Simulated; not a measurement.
# MnN4H12, PBE: a self-consistent calculation at fixed positions

Program: an electronic-structure code (development build), plane waves with its own PAW datasets. The system is an isolated atom, molecule or cluster in a periodic box.

## Input

Lengths are in Å, energies in eV and positions fractional. Keys for the starting density, mixing and convergence are left out.

```yaml
crystal:
  lattice:
    - [12.433836, 0.0, 0.0]
    - [0.0, 12.221242, 0.0]
    - [0.0, 0.0, 10.913424]
  atoms:
    - { symbol: Mn, position: [0.49351914, 0.514175875, 0.488275027] }
    - { symbol: "N", position: [0.462573779, 0.367667998, 0.587243877] }
    - { symbol: H, position: [0.471446738, 0.367300577, 0.672602681] }
    - { symbol: H, position: [0.366226579, 0.351729944, 0.591828551] }
    - { symbol: H, position: [0.48943281, 0.292361914, 0.551664063] }
    - { symbol: "N", position: [0.643832602, 0.430390999, 0.441407486] }
    - { symbol: H, position: [0.712636902, 0.453291237, 0.503380161] }
    - { symbol: H, position: [0.644188728, 0.352020689, 0.429647088] }
    - { symbol: H, position: [0.667111762, 0.458560954, 0.357880855] }
    - { symbol: "N", position: [0.548575083, 0.656310937, 0.39158266] }
    - { symbol: H, position: [0.580489141, 0.707638086, 0.442230064] }
    - { symbol: H, position: [0.593088758, 0.633678295, 0.327397319] }
    - { symbol: H, position: [0.475171501, 0.693272845, 0.364310977] }
    - { symbol: "N", position: [0.343886709, 0.582309966, 0.535596361] }
    - { symbol: H, position: [0.351114851, 0.629747242, 0.626500984] }
    - { symbol: H, position: [0.316828278, 0.641688063, 0.481824777] }
    - { symbol: H, position: [0.287363098, 0.526670321, 0.548010627] }
kpoints:
  mp_grid: { grid: [1, 1, 1], shift: [0.0, 0.0, 0.0] }
magnetization:
  spin_polarized: false
scf:
  occupations: { method: fermi_dirac }
  lower_state_search: "off"
hamiltonian:
  pseudopotentials: { kind: paw }
  xc: pbe
basis:
  ecutwfc: 420
```

## Result

- Free energy: -5623.7440 eV per cell, -330.8085 eV per atom (its zero depends on the PAW datasets)
- Energy extrapolated to zero smearing: -5623.5705 eV per cell
- Valence electrons: 47
- k-points at the start of the run: 1
- Spin: not polarised

Electrons near each atom are the smooth valence density's integral over a sphere (radii in Å: Mn 1.40, N 1.02, H 0.66). The spheres may overlap, only waves up to 11 Å⁻¹ are summed, and the values aren't ionic charges.

| Atom | Electrons |
|---|---|
| Mn 1 | 14.48 |
| N 2 | 5.35 |
| H 3 | 1.13 |
| H 4 | 0.69 |
| H 5 | 0.90 |
| N 6 | 5.42 |
| H 7 | 0.78 |
| H 8 | 1.06 |
| H 9 | 0.97 |
| N 10 | 5.62 |
| H 11 | 1.15 |
| H 12 | 1.13 |
| H 13 | 0.88 |
| N 14 | 5.42 |
| H 15 | 0.75 |
| H 16 | 1.01 |
| H 17 | 1.02 |

Long-wave Fourier components of the smooth valence density, as its integral over the cell times exp(-iG·r), in electrons:

| h k l | d, Å | Re | Im |
|---|---|---|---|
| 1 0 0 | 12.434 | -37.4 | -0.72 |
| 0 1 0 | 12.221 | -36.7 | 2.51 |
| 0 0 1 | 10.913 | -40.6 | -2.73 |
| 1 1 0 | 8.716 | 31.6 | -1.34 |
| 1 -1 0 | 8.716 | 26.6 | 2.54 |
| 1 0 1 | 8.202 | 38.5 | 3.45 |
| 1 0 -1 | 8.202 | 26.3 | -1.26 |
| 0 1 1 | 8.140 | 37.3 | -0.03 |
| 0 1 -1 | 8.140 | 27.5 | -3.76 |
| 1 1 1 | 6.811 | -38.2 | -0.97 |
| 1 1 -1 | 6.811 | -18.8 | 1.93 |
| 1 -1 1 | 6.811 | -22.4 | -3.96 |
| 1 -1 -1 | 6.811 | -23.9 | -0.66 |
| 2 0 0 | 6.217 | 19.0 | 0.28 |

This state isn't known to be the ground state.
